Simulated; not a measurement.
# Ho2Cu2As4, PBE: a self-consistent calculation at fixed positions

Program: an electronic-structure code (development build), plane waves with its own PAW datasets. The cell matches entry 1536168 of the Crystallography Open Database, at 1.035 times its volume per atom.

## Input

Lengths are in Å, energies in eV and positions fractional. Keys for the starting density, mixing and convergence are left out.

```yaml
crystal:
  lattice:
    - [3.9124362, 0.0, 0.0]
    - [0.0, 3.9124362, 0.0]
    - [0.0, 0.0, 9.91662991]
  atoms:
    - { symbol: Ho, position: [0.25, 0.25, 0.23713], spin: 4.0 }
    - { symbol: Ho, position: [0.75, 0.75, 0.76287], spin: -4.0 }
    - { symbol: Cu, position: [0.75, 0.25, 0.5], spin: 1.0 }
    - { symbol: Cu, position: [0.25, 0.75, 0.5], spin: -1.0 }
    - { symbol: As, position: [0.75, 0.25, 0.0] }
    - { symbol: As, position: [0.25, 0.75, 0.0] }
    - { symbol: As, position: [0.75, 0.75, 0.33768] }
    - { symbol: As, position: [0.25, 0.25, 0.66232] }
kpoints:
  mp_grid: { grid: [5, 5, 2], shift: [0.0, 0.0, 0.5] }
magnetization:
  spin_polarized: true
scf:
  occupations: { method: gaussian, width: 0.0319 }
hamiltonian:
  pseudopotentials: { kind: paw }
  xc: pbe
basis:
  ecutwfc: 420
```

## Result

- Free energy: -55319.5040 eV per cell, -6914.9380 eV per atom (its zero depends on the PAW datasets)
- Energy extrapolated to zero smearing: -55319.5029 eV per cell
- Valence electrons: 140
- k-points at the start of the run: 25 (the crystal's symmetry wasn't imposed)
- Spin: collinear
- Total spin moment of the cell: about 0.0 μB

Electrons near each atom are the smooth valence density's integral over a sphere (radii in Å: Ho 1.40, Cu 1.40, As 1.40). The spheres may overlap, only waves up to 11 Å⁻¹ are summed, and the values aren't ionic charges. The spin moments are the program's own, from other spheres that don't overlap.

| Atom | Electrons | Spin moment, μB |
|---|---|---|
| Ho 1 | 18.85 | 3.71 |
| Ho 2 | 18.85 | -3.71 |
| Cu 3 | 18.63 | 0.00 |
| Cu 4 | 18.63 | 0.00 |
| As 5 | 14.00 | 0.00 |
| As 6 | 14.00 | 0.00 |
| As 7 | 14.29 | 0.01 |
| As 8 | 14.29 | -0.01 |

Long-wave Fourier components of the smooth valence density, as its integral over the cell times exp(-iG·r), in electrons:

| h k l | d, Å | Re | Im |
|---|---|---|---|
| 0 0 1 | 9.917 | -20.0 | 0.00 |
| 0 0 2 | 4.958 | 13.8 | 0.00 |
| 0 1 1 | 3.639 | -10.9 | 0.00 |
| 0 1 -1 | 3.639 | 10.9 | 0.00 |
| 1 0 1 | 3.639 | -10.9 | 0.00 |
| 1 0 -1 | 3.639 | 10.9 | 0.00 |
| 0 0 3 | 3.305 | 5.27 | 0.00 |
| 0 1 2 | 3.071 | -22.6 | 0.00 |
| 0 1 -2 | 3.071 | 22.6 | 0.00 |
| 1 0 2 | 3.071 | -22.6 | 0.00 |
| 1 0 -2 | 3.071 | 22.6 | 0.00 |
| 1 1 0 | 2.767 | 2.67 | 0.00 |
| 1 -1 0 | 2.767 | -2.67 | 0.00 |
| 1 1 1 | 2.665 | -1.28 | 0.00 |

This state isn't known to be the ground state. An open f shell has many self-consistent states, and a run often ends in a higher one.
